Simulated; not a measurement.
# Na2Pb6, r2SCAN: a self-consistent calculation at fixed positions

Program: an electronic-structure code (development build), plane waves with its own PAW datasets. The cell is strained, with displaced atoms. It was generated, and needn't be a real material.

## Input

Lengths are in Å, energies in eV and positions fractional. Keys for the starting density, mixing and convergence are left out.

```yaml
crystal:
  lattice:
    - [9.960168, 0.061441, 0.002613]
    - [0.030721, 5.067068, 0.020435]
    - [0.001306, 0.020435, 5.012665]
  atoms:
    - { symbol: Na, position: [0.997935, 0.014693, 0.997808] }
    - { symbol: Na, position: [0.501293, 0.989945, 0.991961] }
    - { symbol: Pb, position: [0.994185, 0.493841, 0.519563] }
    - { symbol: Pb, position: [0.492588, 0.492051, 0.49094] }
    - { symbol: Pb, position: [0.247627, 0.005287, 0.503732] }
    - { symbol: Pb, position: [0.751867, 0.99502, 0.513842] }
    - { symbol: Pb, position: [0.244483, 0.512807, 0.991224] }
    - { symbol: Pb, position: [0.758111, 0.495356, 0.02184] }
kpoints:
  mp_grid: { grid: [2, 4, 4], shift: [0.5, 0.0, 0.0] }
magnetization:
  spin_polarized: false
scf:
  occupations: { method: fermi_dirac }
  lower_state_search: "off"
hamiltonian:
  pseudopotentials: { kind: paw }
  xc: r2scan
basis:
  ecutwfc: 500
```

## Result

- Free energy: -74503.5774 eV per cell, -9312.9472 eV per atom (its zero depends on the PAW datasets)
- Energy extrapolated to zero smearing: -74503.5109 eV per cell
- Valence electrons: 102
- k-points at the start of the run: 16
- Spin: not polarised

Electrons near each atom are the smooth valence density's integral over a sphere (radii in Å: Na 1.40, Pb 1.40). The spheres may overlap, only waves up to 11 Å⁻¹ are summed, and the values aren't ionic charges.

| Atom | Electrons |
|---|---|
| Na 1 | 8.22 |
| Na 2 | 8.20 |
| Pb 3 | 11.96 |
| Pb 4 | 11.94 |
| Pb 5 | 11.95 |
| Pb 6 | 11.95 |
| Pb 7 | 11.95 |
| Pb 8 | 11.95 |

Long-wave Fourier components of the smooth valence density, as the integral over the cell of the density times exp(-iG·r), in electrons:

| h k l | d, Å | Re | Im |
|---|---|---|---|
| 1 0 0 | 9.960 | 1.47 | 0.04 |
| 0 1 0 | 5.067 | -6.28 | -0.66 |
| 0 0 1 | 5.013 | -6.21 | 1.53 |
| 2 0 0 | 4.980 | -6.15 | 2.17 |
| 1 1 0 | 4.538 | -0.17 | -0.82 |
| 1 -1 0 | 4.494 | -1.09 | 1.30 |
| 1 0 1 | 4.478 | 1.90 | 1.73 |
| 1 0 -1 | 4.477 | -0.58 | -1.31 |
| 0 1 1 | 3.578 | -3.55 | 2.60 |
| 2 1 0 | 3.574 | -3.38 | -3.14 |
| 0 1 -1 | 3.549 | -3.31 | -0.53 |
| 2 0 1 | 3.534 | -3.01 | -0.26 |
| 2 0 -1 | 3.532 | -3.24 | -1.81 |
| 2 -1 0 | 3.530 | -3.57 | -0.31 |

This state isn't known to be the ground state.
